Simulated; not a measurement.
# MnV, r2SCAN +U: a self-consistent calculation at fixed positions

Program: an electronic-structure code (development build), plane waves with its own PAW datasets. The cell is strained, with displaced atoms. It was generated, and needn't be a real material.

## Input

Lengths are in Å, energies in eV and positions fractional. Keys for the starting density, mixing and convergence are left out.

```yaml
crystal:
  lattice:
    - [2.969467, 0.050674, 0.064012]
    - [0.050674, 2.897551, 0.004605]
    - [0.064012, 0.004605, 2.796739]
  atoms:
    - { symbol: Mn, position: [0.036304, 0.012264, 0.117972] }
    - { symbol: V, position: [0.517986, 0.511075, 0.462808] }
kpoints:
  mp_grid: { grid: [6, 6, 6], shift: [0.0, 0.0, 0.5] }
magnetization:
  spin_polarized: false
scf:
  occupations: { method: fermi_dirac }
  lower_state_search: "off"
hamiltonian:
  pseudopotentials: { kind: paw }
  xc: r2scan
  hubbard:
    projectors: all-electron-ortho-atomic
    sites:
      - { species: Mn, l: d, u_eff: 4.55 }
      - { species: V, l: d, u_eff: 5.14 }
basis:
  ecutwfc: 500
```

## Result

- Free energy: -6809.8562 eV per cell, -3404.9281 eV per atom (its zero depends on the PAW datasets)
- Energy extrapolated to zero smearing: -6809.8445 eV per cell
- Valence electrons: 28
- k-points at the start of the run: 108
- Spin: not polarised

Electrons near each atom are the smooth valence density's integral over a sphere (radii in Å: Mn 1.40, V 1.40). The spheres may overlap, only waves up to 11 Å⁻¹ are summed, and the values aren't ionic charges.

| Atom | Electrons |
|---|---|
| Mn 1 | 15.32 |
| V 2 | 12.76 |

Eigenvalues of the Hubbard occupation matrices (for one spin):

- Mn 1 3d: 0.32 0.33 0.78 0.79 0.81
- V 2 3d: 0.30 0.33 0.39 0.43 0.51

Long-wave Fourier components of the smooth valence density, as its integral over the cell times exp(-iG·r), in electrons:

| h k l | d, Å | Re | Im |
|---|---|---|---|
| 1 0 0 | 2.966 | 1.98 | -1.44 |
| 0 1 0 | 2.896 | 2.18 | -0.23 |
| 0 0 1 | 2.795 | -0.32 | -8.64 |
| 1 1 0 | 2.109 | 13.3 | -3.43 |
| 1 0 1 | 2.081 | 10.2 | -5.70 |
| 1 -1 0 | 2.037 | 13.2 | -1.38 |
| 0 1 1 | 2.013 | 10.7 | -4.56 |
| 0 1 -1 | 2.009 | 11.3 | 2.94 |
| 1 0 -1 | 1.990 | 11.7 | 1.74 |
| 1 1 1 | 1.711 | -1.47 | -5.62 |
| 1 -1 1 | 1.669 | -0.54 | -5.52 |
| 1 1 -1 | 1.657 | 1.39 | 4.31 |
| 1 -1 -1 | 1.624 | 0.75 | 4.39 |
| 2 0 0 | 1.483 | 7.92 | -2.98 |

This state isn't known to be the ground state.
